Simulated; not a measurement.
# Pd8Ga4, PBE: a self-consistent calculation at fixed positions

Program: an electronic-structure code (development build), plane waves with its own PAW datasets. The cell is strained, with displaced atoms. It was generated, and needn't be a real material.

## Input

Lengths are in Å, energies in eV and positions fractional. Keys for the starting density, mixing and convergence are left out.

```yaml
crystal:
  lattice:
    - [5.400069, -0.036109, -0.063725]
    - [-0.026715, 4.152306, 0.06602]
    - [-0.090652, 0.126939, 7.720892]
  atoms:
    - { symbol: Pd, position: [0.032353, 0.210006, 0.19048] }
    - { symbol: Pd, position: [0.412474, 0.764564, 0.736926] }
    - { symbol: Pd, position: [0.578078, 0.311025, 0.281595] }
    - { symbol: Pd, position: [0.932386, 0.739043, 0.798189] }
    - { symbol: Pd, position: [0.161095, 0.228583, 0.544422] }
    - { symbol: Pd, position: [0.307146, 0.790708, 0.056655] }
    - { symbol: Pd, position: [0.676058, 0.20886, 0.950356] }
    - { symbol: Pd, position: [0.83535, 0.732584, 0.461636] }
    - { symbol: Ga, position: [0.725751, 0.226762, 0.613737] }
    - { symbol: Ga, position: [0.788749, 0.754686, 0.122604] }
    - { symbol: Ga, position: [0.217986, 0.226396, 0.881365] }
    - { symbol: Ga, position: [0.28371, 0.7337, 0.375336] }
kpoints:
  mp_grid: { grid: [4, 4, 3], shift: [0.5, 0.0, 0.0] }
magnetization:
  spin_polarized: false
scf:
  occupations: { method: methfessel_paxton, width: 0.0101 }
  lower_state_search: "off"
hamiltonian:
  pseudopotentials: { kind: paw }
  xc: pbe
basis:
  ecutwfc: 420
```

## Result

- Free energy: -70920.0485 eV per cell, -5910.0040 eV per atom (its zero depends on the PAW datasets)
- Energy extrapolated to zero smearing: -70920.0485 eV per cell
- Valence electrons: 196
- k-points at the start of the run: 24
- Spin: not polarised

Electrons near each atom are the smooth valence density's integral over a sphere (radii in Å: Pd 1.40, Ga 1.40). The spheres may overlap, only waves up to 11 Å⁻¹ are summed, and the values aren't ionic charges.

| Atom | Electrons |
|---|---|
| Pd 1 | 17.58 |
| Pd 2 | 17.44 |
| Pd 3 | 17.46 |
| Pd 4 | 17.49 |
| Pd 5 | 17.51 |
| Pd 6 | 17.64 |
| Pd 7 | 17.60 |
| Pd 8 | 17.57 |
| Ga 9 | 12.34 |
| Ga 10 | 12.56 |
| Ga 11 | 12.51 |
| Ga 12 | 12.28 |

Long-wave Fourier components of the smooth valence density, as the integral over the cell of the density times exp(-iG·r), in electrons:

| h k l | d, Å | Re | Im |
|---|---|---|---|
| 0 0 1 | 7.716 | 5.58 | -0.24 |
| 1 0 0 | 5.399 | 7.10 | 2.02 |
| 1 0 -1 | 4.473 | -10.3 | -1.44 |
| 1 0 1 | 4.376 | -3.16 | -1.59 |
| 0 1 0 | 4.150 | 8.46 | 1.63 |
| 0 0 2 | 3.858 | 0.42 | -0.25 |
| 0 1 1 | 3.705 | 1.16 | 5.96 |
| 0 1 -1 | 3.607 | 16.4 | -4.73 |
| 1 -1 0 | 3.311 | -2.01 | -5.22 |
| 1 1 0 | 3.271 | 8.81 | -5.35 |
| 1 0 -2 | 3.174 | 1.09 | 6.35 |
| 1 0 2 | 3.105 | 10.2 | -5.86 |
| 1 -1 -1 | 3.087 | -9.49 | 5.62 |
| 1 1 1 | 3.023 | 4.07 | -10.6 |

This state isn't known to be the ground state.
